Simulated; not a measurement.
# Li2P2H4O4, a composed functional: a self-consistent calculation at fixed positions

Program: an electronic-structure code (development build), plane waves with its own PAW datasets. The cell matches entry 2014097 of the Crystallography Open Database, at 1.049 times its volume per atom.

## Input

Lengths are in Å, energies in eV and positions fractional. Keys for the starting density, mixing and convergence are left out.

```yaml
crystal:
  lattice:
    - [0.0, 5.395317, 0.0]
    - [4.752384, -2.697659, 0.0]
    - [2.082735, 0.0, -6.312756]
  atoms:
    - { symbol: Li, position: [0.2503, 0.0, 0.0] }
    - { symbol: Li, position: [0.7497, 0.0, 0.0] }
    - { symbol: P, position: [0.80832, 0.61664, 0.73192] }
    - { symbol: P, position: [0.19168, 0.38336, 0.26808] }
    - { symbol: H, position: [0.663, 0.692, 0.581] }
    - { symbol: H, position: [0.971, 0.308, 0.419] }
    - { symbol: H, position: [0.337, 0.308, 0.419] }
    - { symbol: H, position: [0.029, 0.692, 0.581] }
    - { symbol: O, position: [0.9156, 0.8312, 0.8565] }
    - { symbol: O, position: [0.0844, 0.1688, 0.1435] }
    - { symbol: O, position: [0.6438, 0.2876, 0.8444] }
    - { symbol: O, position: [0.3562, 0.7124, 0.1556] }
kpoints:
  mp_grid: { grid: [4, 4, 3], shift: [0.0, 0.5, 0.0] }
magnetization:
  spin_polarized: false
scf:
  occupations: { method: fermi_dirac }
  lower_state_search: "off"
hamiltonian:
  pseudopotentials: { kind: paw }
  xc: { exchange: { pbe: 0.32, rpw86: 0.68 }, correlation: pbe }
basis:
  ecutwfc: 420
```

## Result

- Free energy: -4296.4885 eV per cell, -358.0407 eV per atom (its zero depends on the PAW datasets)
- Energy extrapolated to zero smearing: -4296.4885 eV per cell
- Valence electrons: 44
- k-points at the start of the run: 16
- Spin: not polarised

Electrons near each atom are the smooth valence density's integral over a sphere (radii in Å: Li 1.40, P 1.39, H 0.66, O 0.95). The spheres may overlap, only waves up to 11 Å⁻¹ are summed, and the values aren't ionic charges.

| Atom | Electrons |
|---|---|
| Li 1 | 3.51 |
| Li 2 | 3.51 |
| P 3 | 8.00 |
| P 4 | 8.00 |
| H 5 | 0.81 |
| H 6 | 0.81 |
| H 7 | 0.81 |
| H 8 | 0.81 |
| O 9 | 5.91 |
| O 10 | 5.91 |
| O 11 | 5.91 |
| O 12 | 5.91 |

Long-wave Fourier components of the smooth valence density, as the integral over the cell of the density times exp(-iG·r), in electrons:

| h k l | d, Å | Re | Im |
|---|---|---|---|
| 0 0 1 | 6.313 | 14.5 | 0.00 |
| 1 0 0 | 4.631 | 5.61 | 0.00 |
| 1 -1 0 | 4.631 | 5.61 | 0.00 |
| 0 1 0 | 4.513 | 1.77 | 0.00 |
| 0 1 1 | 4.377 | 3.89 | 0.00 |
| 1 0 1 | 4.058 | -15.3 | 0.00 |
| 1 -1 -1 | 4.058 | -15.3 | 0.00 |
| 1 0 -1 | 3.477 | 15.8 | 0.00 |
| 1 -1 1 | 3.477 | 15.8 | 0.00 |
| 0 1 -1 | 3.224 | 9.48 | 0.00 |
| 0 0 2 | 3.156 | -3.77 | 0.00 |
| 0 1 2 | 3.079 | 8.81 | 0.00 |
| 1 0 2 | 2.828 | -9.44 | 0.00 |
| 1 -1 -2 | 2.828 | -9.44 | 0.00 |

This state isn't known to be the ground state.
